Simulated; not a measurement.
# Si2Ho, PBE: a self-consistent calculation at fixed positions

Program: an electronic-structure code (development build), plane waves with its own PAW datasets. The cell is a known structure type with other elements put in, then strained and with its atoms displaced. It was generated, and needn't be a real material.

## Input

Lengths are in Å, energies in eV and positions fractional. Keys for the starting density, mixing and convergence are left out.

```yaml
crystal:
  lattice:
    - [0.134544, 3.198821, 3.157956]
    - [3.222743, 0.092272, 3.200227]
    - [3.19752, 3.215869, 0.117496]
  atoms:
    - { symbol: Si, position: [0.224884, 0.263084, 0.236263] }
    - { symbol: Si, position: [0.786887, 0.764621, 0.693059] }
    - { symbol: Ho, position: [0.014958, 0.973307, 0.990413] }
kpoints:
  mp_grid: { grid: [5, 5, 5], shift: [0.5, 0.5, 0.5] }
magnetization:
  spin_polarized: false
scf:
  occupations: { method: fermi_dirac }
  lower_state_search: "off"
hamiltonian:
  pseudopotentials: { kind: paw }
  xc: pbe
basis:
  ecutwfc: 420
```

## Result

- Free energy: -12588.0709 eV per cell, -4196.0236 eV per atom (its zero depends on the PAW datasets)
- Energy extrapolated to zero smearing: -12587.8031 eV per cell
- Valence electrons: 29
- k-points at the start of the run: 63
- Spin: not polarised

Electrons near each atom are the smooth valence density's integral over a sphere (radii in Å: Si 1.40, Ho 1.40). The spheres may overlap, only waves up to 11 Å⁻¹ are summed, and the values aren't ionic charges.

| Atom | Electrons |
|---|---|
| Si 1 | 3.23 |
| Si 2 | 3.23 |
| Ho 3 | 19.36 |

Long-wave Fourier components of the smooth valence density, as its integral over the cell times exp(-iG·r), in electrons:

| h k l | d, Å | Re | Im |
|---|---|---|---|
| 1 1 1 | 3.760 | 15.2 | 2.06 |
| 0 1 0 | 3.617 | 15.0 | 2.58 |
| 0 0 1 | 3.576 | 14.6 | 0.78 |
| 1 0 0 | 3.551 | 15.6 | -1.44 |
| 1 0 1 | 3.159 | 11.7 | -0.96 |
| 0 1 1 | 3.138 | 11.3 | 2.86 |
| 1 1 0 | 3.117 | 11.6 | 1.35 |
| 1 2 1 | 2.269 | 10.8 | 3.18 |
| 1 1 2 | 2.265 | 11.0 | 2.23 |
| 2 1 1 | 2.244 | 11.1 | 0.46 |
| 0 1 -1 | 2.194 | 10.6 | 0.98 |
| 1 -1 0 | 2.190 | 10.4 | -2.66 |
| 1 0 -1 | 2.158 | 10.4 | -1.63 |
| 1 2 2 | 1.942 | 8.43 | 3.19 |

This state isn't known to be the ground state.
